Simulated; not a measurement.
# Ga2Ag2As4K4, PBE: a self-consistent calculation at fixed positions

Program: an electronic-structure code (development build), plane waves with its own PAW datasets. The cell is a known structure type with other elements put in, then strained and with its atoms displaced. It was generated, and needn't be a real material.

## Input

Lengths are in Å, energies in eV and positions fractional. Keys for the starting density, mixing and convergence are left out.

```yaml
crystal:
  lattice:
    - [-0.046344, 0.012988, 6.569623]
    - [6.492652, 0.108547, -0.047469]
    - [3.388868, 7.362574, -3.293916]
  atoms:
    - { symbol: Ga, position: [0.755559, 0.49846, 0.008664] }
    - { symbol: Ga, position: [0.249542, 0.488982, 0.994931] }
    - { symbol: Ag, position: [0.252006, 0.95678, 0.021046] }
    - { symbol: Ag, position: [0.742968, 0.993181, 0.995595] }
    - { symbol: As, position: [0.592911, 0.621423, 0.191026] }
    - { symbol: As, position: [0.396812, 0.40116, 0.814775] }
    - { symbol: As, position: [0.90044, 0.782983, 0.812688] }
    - { symbol: As, position: [0.078899, 0.210938, 0.175538] }
    - { symbol: K, position: [0.814014, 0.434969, 0.651306] }
    - { symbol: K, position: [0.19134, 0.60026, 0.355844] }
    - { symbol: K, position: [0.660292, 0.069297, 0.336297] }
    - { symbol: K, position: [0.310643, 0.925421, 0.654948] }
kpoints:
  mp_grid: { grid: [3, 3, 3], shift: [0.0, 0.5, 0.0] }
magnetization:
  spin_polarized: false
scf:
  occupations: { method: fermi_dirac }
  lower_state_search: "off"
hamiltonian:
  pseudopotentials: { kind: paw }
  xc: pbe
basis:
  ecutwfc: 420
```

## Result

- Free energy: -48326.6133 eV per cell, -4027.2178 eV per atom (its zero depends on the PAW datasets)
- Energy extrapolated to zero smearing: -48326.6100 eV per cell
- Valence electrons: 160
- k-points at the start of the run: 14
- Spin: not polarised

Electrons near each atom are the smooth valence density's integral over a sphere (radii in Å: Ga 1.40, Ag 1.40, As 1.40, K 1.40). The spheres may overlap, only waves up to 11 Å⁻¹ are summed, and the values aren't ionic charges.

| Atom | Electrons |
|---|---|
| Ga 1 | 12.17 |
| Ga 2 | 12.17 |
| Ag 3 | 17.99 |
| Ag 4 | 17.95 |
| As 5 | 14.11 |
| As 6 | 14.12 |
| As 7 | 14.13 |
| As 8 | 14.14 |
| K 9 | 7.86 |
| K 10 | 7.86 |
| K 11 | 7.85 |
| K 12 | 7.86 |

Long-wave Fourier components of the smooth valence density, as its integral over the cell times exp(-iG·r), in electrons:

| h k l | d, Å | Re | Im |
|---|---|---|---|
| 0 0 1 | 7.312 | 63.5 | -1.87 |
| 0 1 1 | 6.006 | -1.84 | -1.39 |
| 1 0 0 | 6.002 | -0.88 | 0.05 |
| 1 0 -1 | 5.982 | 1.19 | -0.85 |
| 0 1 0 | 5.860 | -3.97 | 7.58 |
| 1 -1 -1 | 4.650 | -3.13 | 0.90 |
| 1 1 0 | 4.584 | 1.45 | -0.73 |
| 1 -1 -2 | 3.961 | -18.2 | -0.37 |
| 0 1 2 | 3.961 | 9.37 | -2.83 |
| 1 1 1 | 3.931 | -24.6 | -1.63 |
| 1 0 1 | 3.923 | 0.58 | 1.75 |
| 1 0 -2 | 3.906 | 3.18 | 0.90 |
| 1 -1 0 | 3.888 | 16.6 | 2.11 |
| 1 1 -1 | 3.838 | 23.9 | 1.73 |

This state isn't known to be the ground state.
